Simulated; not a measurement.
# Pt5Sr, r2SCAN: a self-consistent calculation at fixed positions

Program: an electronic-structure code (development build), plane waves with its own PAW datasets. The cell is strained, with displaced atoms. It was generated, and needn't be a real material.

## Input

Lengths are in Å, energies in eV and positions fractional. Keys for the starting density, mixing and convergence are left out.

```yaml
crystal:
  lattice:
    - [5.525713, -0.015438, -0.048439]
    - [-2.776226, 4.780037, 0.039651]
    - [-0.039168, 0.014408, 4.483238]
  atoms:
    - { symbol: Pt, position: [0.48574, 0.956222, 0.496973] }
    - { symbol: Pt, position: [0.452722, 0.547357, 0.478684] }
    - { symbol: Pt, position: [0.976031, 0.481978, 0.521868] }
    - { symbol: Pt, position: [0.345334, 0.665879, 0.06115] }
    - { symbol: Pt, position: [0.629365, 0.286153, 0.963196] }
    - { symbol: Sr, position: [0.016603, 0.02473, 0.004895] }
kpoints:
  mp_grid: { grid: [4, 4, 4], shift: [0.5, 0.0, 0.0] }
magnetization:
  spin_polarized: false
scf:
  occupations: { method: fermi_dirac, width: 0.0268 }
  lower_state_search: "off"
hamiltonian:
  pseudopotentials: { kind: paw }
  xc: r2scan
basis:
  ecutwfc: 500
```

## Result

- Free energy: -66237.2665 eV per cell, -11039.5444 eV per atom (its zero depends on the PAW datasets)
- Energy extrapolated to zero smearing: -66237.2584 eV per cell
- Valence electrons: 100
- k-points at the start of the run: 32
- Spin: not polarised

Electrons near each atom are the smooth valence density's integral over a sphere (radii in Å: Pt 1.40, Sr 1.40). The spheres may overlap, only waves up to 11 Å⁻¹ are summed, and the values aren't ionic charges.

| Atom | Electrons |
|---|---|
| Pt 1 | 17.52 |
| Pt 2 | 17.80 |
| Pt 3 | 17.06 |
| Pt 4 | 17.57 |
| Pt 5 | 16.98 |
| Sr 6 | 8.05 |

Long-wave Fourier components of the smooth valence density, as its integral over the cell times exp(-iG·r), in electrons:

| h k l | d, Å | Re | Im |
|---|---|---|---|
| 1 -1 0 | 4.793 | -24.3 | 11.6 |
| 0 1 0 | 4.772 | -18.2 | 3.81 |
| 1 0 0 | 4.770 | -25.3 | -5.54 |
| 0 0 1 | 4.483 | -8.52 | -2.47 |
| 1 -1 -1 | 3.304 | 0.37 | -5.30 |
| 1 0 -1 | 3.286 | 8.66 | -2.28 |
| 0 1 1 | 3.278 | 15.5 | -6.68 |
| 0 1 -1 | 3.257 | 1.16 | -8.96 |
| 1 0 1 | 3.247 | -4.07 | 5.25 |
| 1 -1 1 | 3.244 | 14.7 | -10.0 |
| 1 -2 0 | 2.764 | 18.0 | -7.67 |
| 2 -1 0 | 2.763 | 17.5 | -10.7 |
| 1 1 0 | 2.751 | 13.3 | -2.92 |
| 2 -2 0 | 2.397 | 13.9 | 7.01 |

This state isn't known to be the ground state.
